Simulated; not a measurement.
# Cu2ZnSnS4, a composed functional: a self-consistent calculation at fixed positions

Program: an electronic-structure code (development build), plane waves with its own PAW datasets. The cell is strained, with displaced atoms. It was generated, and needn't be a real material.

## Input

Lengths are in Å, energies in eV and positions fractional. Keys for the starting density, mixing and convergence are left out.

```yaml
crystal:
  lattice:
    - [0.002865, 5.585282, 0.019611]
    - [5.561332, 0.002865, -0.017701]
    - [2.799769, 2.774496, -5.527419]
  atoms:
    - { symbol: Cu, position: [0.983953, 0.962614, 0.00913] }
    - { symbol: Cu, position: [0.74093, 0.24825, 0.496274] }
    - { symbol: Zn, position: [0.236786, 0.738484, 0.504754] }
    - { symbol: Sn, position: [0.496794, 0.545134, 0.996458] }
    - { symbol: S, position: [0.370617, 0.834829, 0.77345] }
    - { symbol: S, position: [0.107363, 0.103995, 0.268686] }
    - { symbol: S, position: [0.903051, 0.379596, 0.756573] }
    - { symbol: S, position: [0.618232, 0.627524, 0.260789] }
kpoints:
  mp_grid: { grid: [4, 4, 3], shift: [0.5, 0.0, 0.5] }
magnetization:
  spin_polarized: false
scf:
  occupations: { method: fermi_dirac }
  lower_state_search: "off"
hamiltonian:
  pseudopotentials: { kind: paw }
  xc: { exchange: rpbe, correlation: lyp }
basis:
  ecutwfc: 420
```

## Result

- Free energy: -26244.0899 eV per cell, -3280.5112 eV per atom (its zero depends on the PAW datasets)
- Energy extrapolated to zero smearing: -26244.0885 eV per cell
- Valence electrons: 88
- k-points at the start of the run: 24
- Spin: not polarised

Electrons near each atom are the smooth valence density's integral over a sphere (radii in Å: Cu 1.40, Zn 1.40, Sn 1.40, S 1.32). The spheres may overlap, only waves up to 11 Å⁻¹ are summed, and the values aren't ionic charges.

| Atom | Electrons |
|---|---|
| Cu 1 | 18.49 |
| Cu 2 | 18.36 |
| Zn 3 | 11.42 |
| Sn 4 | 12.60 |
| S 5 | 5.72 |
| S 6 | 5.34 |
| S 7 | 5.38 |
| S 8 | 5.51 |

Long-wave Fourier components of the smooth valence density, as its integral over the cell times exp(-iG·r), in electrons:

| h k l | d, Å | Re | Im |
|---|---|---|---|
| 0 0 1 | 5.528 | 0.92 | -0.86 |
| 1 0 0 | 4.999 | 6.71 | 7.85 |
| 0 1 1 | 4.981 | 5.76 | 11.7 |
| 1 0 1 | 4.971 | 7.26 | -6.31 |
| 0 1 0 | 4.955 | 4.94 | 1.40 |
| 1 1 1 | 3.943 | -0.64 | -1.32 |
| 1 -1 0 | 3.939 | -0.24 | 1.47 |
| 1 -1 -1 | 3.222 | 46.9 | 13.8 |
| 1 1 0 | 3.211 | 47.0 | -6.50 |
| 1 1 2 | 3.209 | 47.7 | 15.7 |
| 1 -1 1 | 3.193 | 44.3 | -10.8 |
| 1 0 -1 | 3.086 | 4.96 | -4.39 |
| 0 1 2 | 3.081 | 7.43 | -2.74 |
| 1 0 2 | 3.066 | 5.45 | 5.43 |

This state isn't known to be the ground state.
